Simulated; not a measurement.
# Hg4La4Cs4Se12, PBE: a self-consistent calculation at fixed positions

Program: an electronic-structure code (development build), plane waves with its own PAW datasets. The cell is a slab in vacuum. It was generated, and needn't be a real material.

## Input

Lengths are in Å, energies in eV and positions fractional. Keys for the starting density, mixing and convergence are left out.

```yaml
crystal:
  lattice:
    - [4.57147, 0.0, 0.0]
    - [0.437081, -11.879345, 0.0]
    - [0.0, 0.0, 26.08532]
  atoms:
    - { symbol: Hg, position: [0.714761, 0.721013, 0.144956] }
    - { symbol: Hg, position: [0.416436, 0.689972, 0.443705] }
    - { symbol: Hg, position: [0.737488, 0.226533, 0.083965] }
    - { symbol: Hg, position: [0.432314, 0.191145, 0.385282] }
    - { symbol: La, position: [0.289199, 0.003542, 0.109037] }
    - { symbol: La, position: [0.898566, 0.934558, 0.417059] }
    - { symbol: La, position: [0.245538, 0.47872, 0.110387] }
    - { symbol: La, position: [0.904599, 0.432771, 0.414429] }
    - { symbol: Cs, position: [0.356328, 0.731163, 0.268835] }
    - { symbol: Cs, position: [0.003754, 0.668626, 0.566866] }
    - { symbol: Cs, position: [0.862595, 0.231965, 0.265494] }
    - { symbol: Cs, position: [0.5311, 0.13506, 0.564729] }
    - { symbol: Se, position: [0.817537, 0.90018, 0.181334] }
    - { symbol: Se, position: [0.40522, 0.859317, 0.494958] }
    - { symbol: Se, position: [0.711597, 0.43972, 0.028553] }
    - { symbol: Se, position: [0.386432, 0.38506, 0.34057] }
    - { symbol: Se, position: [0.679721, 0.066917, 0.027943] }
    - { symbol: Se, position: [0.430294, 0.986863, 0.326262] }
    - { symbol: Se, position: [0.783863, 0.524083, 0.191199] }
    - { symbol: Se, position: [0.516358, 0.47143, 0.487275] }
    - { symbol: Se, position: [0.242777, 0.740059, 0.069759] }
    - { symbol: Se, position: [0.893769, 0.679181, 0.380162] }
    - { symbol: Se, position: [0.290885, 0.250776, 0.156481] }
    - { symbol: Se, position: [0.963148, 0.189034, 0.448908] }
kpoints:
  mp_grid: { grid: [4, 2, 1], shift: [0.0, 0.0, 0.0] }
magnetization:
  spin_polarized: false
scf:
  occupations: { method: fermi_dirac, width: 0.0466 }
  lower_state_search: "off"
hamiltonian:
  pseudopotentials: { kind: paw }
  xc: pbe
basis:
  ecutwfc: 420
```

## Result

- Free energy: -168590.8325 eV per cell, -7024.6180 eV per atom (its zero depends on the PAW datasets)
- Energy extrapolated to zero smearing: -168590.7987 eV per cell
- Valence electrons: 352
- k-points at the start of the run: 6
- Spin: not polarised

Electrons near each atom are the smooth valence density's integral over a sphere (radii in Å: Hg 1.40, La 1.40, Cs 1.40, Se 1.40). The spheres may overlap, only waves up to 11 Å⁻¹ are summed, and the values aren't ionic charges.

| Atom | Electrons |
|---|---|
| Hg 1 | 18.63 |
| Hg 2 | 18.63 |
| Hg 3 | 18.59 |
| Hg 4 | 18.57 |
| La 5 | 8.09 |
| La 6 | 8.06 |
| La 7 | 8.10 |
| La 8 | 8.24 |
| Cs 9 | 6.69 |
| Cs 10 | 6.68 |
| Cs 11 | 6.69 |
| Cs 12 | 6.67 |
| Se 13 | 15.09 |
| Se 14 | 15.11 |
| Se 15 | 14.82 |
| Se 16 | 15.05 |
| Se 17 | 15.02 |
| Se 18 | 14.85 |
| Se 19 | 14.97 |
| Se 20 | 15.06 |
| Se 21 | 14.79 |
| Se 22 | 14.97 |
| Se 23 | 14.98 |
| Se 24 | 15.00 |

Long-wave Fourier components of the smooth valence density, as its integral over the cell times exp(-iG·r), in electrons:

| h k l | d, Å | Re | Im |
|---|---|---|---|
| 0 0 1 | 26.085 | -31.4 | -181 |
| 0 0 2 | 13.043 | 71.9 | -18.7 |
| 0 1 0 | 11.879 | -5.99 | -1.68 |
| 0 1 1 | 10.811 | 0.72 | -9.83 |
| 0 1 -1 | 10.811 | 5.08 | -16.0 |
| 0 1 2 | 8.783 | 7.92 | -2.30 |
| 0 1 -2 | 8.783 | -14.9 | -4.20 |
| 0 0 3 | 8.695 | -37.1 | -116 |
| 0 1 3 | 7.016 | -0.26 | -31.7 |
| 0 1 -3 | 7.016 | 23.6 | -40.3 |
| 0 0 4 | 6.521 | -40.0 | 7.84 |
| 0 2 0 | 5.940 | -31.9 | -14.5 |
| 0 2 1 | 5.791 | 10.3 | 26.9 |
| 0 2 -1 | 5.791 | 7.56 | -15.9 |

This state isn't known to be the ground state.
